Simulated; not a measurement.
# Ti2B4, PBE: a self-consistent calculation at fixed positions

Program: an electronic-structure code (development build), plane waves with its own PAW datasets. The cell is a slab in vacuum. It was generated, and needn't be a real material.

## Input

Lengths are in Å, energies in eV and positions fractional. Keys for the starting density, mixing and convergence are left out.

```yaml
crystal:
  lattice:
    - [3.063472, 0.0, 0.0]
    - [1.544445, -2.649825, 0.0]
    - [0.0, 0.0, 17.153442]
  atoms:
    - { symbol: Ti, position: [0.997122, 0.017825, 0.048403] }
    - { symbol: Ti, position: [0.985009, 0.99316, 0.239841] }
    - { symbol: B, position: [0.330223, 0.35982, 0.13857] }
    - { symbol: B, position: [0.301893, 0.390444, 0.333029] }
    - { symbol: B, position: [0.734646, 0.660321, 0.138054] }
    - { symbol: B, position: [0.69675, 0.68292, 0.340168] }
kpoints:
  mp_grid: { grid: [7, 7, 1], shift: [0.5, 0.5, 0.0] }
magnetization:
  spin_polarized: false
scf:
  occupations: { method: fermi_dirac }
  lower_state_search: "off"
hamiltonian:
  pseudopotentials: { kind: paw }
  xc: pbe
basis:
  ecutwfc: 420
```

## Result

- Free energy: -5624.3824 eV per cell, -937.3971 eV per atom (its zero depends on the PAW datasets)
- Energy extrapolated to zero smearing: -5624.3065 eV per cell
- Valence electrons: 36
- k-points at the start of the run: 25
- Spin: not polarised

Electrons near each atom are the smooth valence density's integral over a sphere (radii in Å: Ti 1.40, B 1.15). The spheres may overlap, only waves up to 11 Å⁻¹ are summed, and the values aren't ionic charges.

| Atom | Electrons |
|---|---|
| Ti 1 | 11.03 |
| Ti 2 | 11.21 |
| B 3 | 3.41 |
| B 4 | 3.18 |
| B 5 | 3.42 |
| B 6 | 3.07 |

Long-wave Fourier components of the smooth valence density, as its integral over the cell times exp(-iG·r), in electrons:

| h k l | d, Å | Re | Im |
|---|---|---|---|
| 0 0 1 | 17.153 | 12.7 | -24.8 |
| 0 0 2 | 8.577 | -5.36 | -8.35 |
| 0 0 3 | 5.718 | 4.87 | -0.90 |
| 0 0 4 | 4.288 | 5.68 | -8.39 |
| 0 0 5 | 3.431 | 0.12 | -9.66 |
| 0 0 6 | 2.859 | -4.64 | -7.43 |
| 1 1 0 | 2.658 | 10.3 | 1.02 |
| 0 1 0 | 2.650 | 10.2 | -0.06 |
| 1 0 0 | 2.647 | 11.7 | 0.83 |
| 1 1 1 | 2.626 | 7.52 | -6.69 |
| 1 1 -1 | 2.626 | 4.91 | 5.89 |
| 0 1 1 | 2.619 | 6.59 | -6.96 |
| 0 1 -1 | 2.619 | 5.88 | 5.42 |
| 1 0 1 | 2.616 | 7.07 | -7.13 |

This state isn't known to be the ground state.
